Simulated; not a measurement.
# Pb2Ag2Br2O2In, r2SCAN: a self-consistent calculation at fixed positions

Program: an electronic-structure code (development build), plane waves with its own PAW datasets. The cell is a crystal's, with a point defect. It was generated, and needn't be a real material.

## Input

Lengths are in Å, energies in eV and positions fractional. Keys for the starting density, mixing and convergence are left out.

```yaml
crystal:
  lattice:
    - [4.169605, 0.001654, -0.016873]
    - [0.001654, 4.17006, -0.060836]
    - [-0.046919, -0.169168, 11.663446]
  atoms:
    - { symbol: Pb, position: [0.245343, 0.240682, 0.887611] }
    - { symbol: Pb, position: [0.756742, 0.723832, 0.115131] }
    - { symbol: Ag, position: [0.253903, 0.228053, 0.343275] }
    - { symbol: Ag, position: [0.734352, 0.754853, 0.658493] }
    - { symbol: Br, position: [0.234296, 0.261123, 0.59354] }
    - { symbol: Br, position: [0.758281, 0.772022, 0.404894] }
    - { symbol: O, position: [0.750142, 0.238504, 0.000791] }
    - { symbol: O, position: [0.259564, 0.765754, 0.000779] }
    - { symbol: In, position: [0.220588, 0.184038, 0.126768] }
kpoints:
  mp_grid: { grid: [4, 4, 2], shift: [0.0, 0.5, 0.5] }
magnetization:
  spin_polarized: false
scf:
  occupations: { method: fermi_dirac, width: 0.0184 }
  lower_state_search: "off"
hamiltonian:
  pseudopotentials: { kind: paw }
  xc: r2scan
total_charge: 2
basis:
  ecutwfc: 500
```

## Result

- Free energy: -51399.2710 eV per cell, -5711.0301 eV per atom (its zero depends on the PAW datasets)
- Energy extrapolated to zero smearing: -51399.2629 eV per cell
- Valence electrons: 103
- k-points at the start of the run: 16
- Spin: not polarised

Electrons near each atom are the smooth valence density's integral over a sphere (radii in Å: Pb 1.40, Ag 1.40, Br 1.40, O 0.95, In 1.40). The spheres may overlap, only waves up to 11 Å⁻¹ are summed, and the values aren't ionic charges.

| Atom | Electrons |
|---|---|
| Pb 1 | 11.76 |
| Pb 2 | 11.91 |
| Ag 3 | 17.79 |
| Ag 4 | 17.65 |
| Br 5 | 5.86 |
| Br 6 | 5.88 |
| O 7 | 5.56 |
| O 8 | 5.58 |
| In 9 | 11.52 |

Long-wave Fourier components of the smooth valence density, as its integral over the cell times exp(-iG·r), in electrons:

| h k l | d, Å | Re | Im |
|---|---|---|---|
| 0 0 1 | 11.659 | 9.28 | -9.05 |
| 0 0 2 | 5.830 | 4.99 | -10.9 |
| 1 0 0 | 4.170 | 0.94 | -9.26 |
| 0 1 0 | 4.169 | 6.51 | -8.60 |
| 0 1 -1 | 3.962 | 14.8 | -2.86 |
| 1 0 -1 | 3.936 | 16.0 | -4.09 |
| 1 0 1 | 3.916 | -12.3 | -8.28 |
| 0 1 1 | 3.890 | -12.6 | -8.97 |
| 0 0 3 | 3.886 | 24.2 | -6.29 |
| 0 1 -2 | 3.439 | -27.7 | -0.92 |
| 1 0 -2 | 3.404 | -26.4 | 0.61 |
| 1 0 2 | 3.378 | 27.5 | -1.13 |
| 0 1 2 | 3.345 | 27.0 | 0.10 |
| 1 1 0 | 2.949 | -42.1 | -7.90 |

This state isn't known to be the ground state.
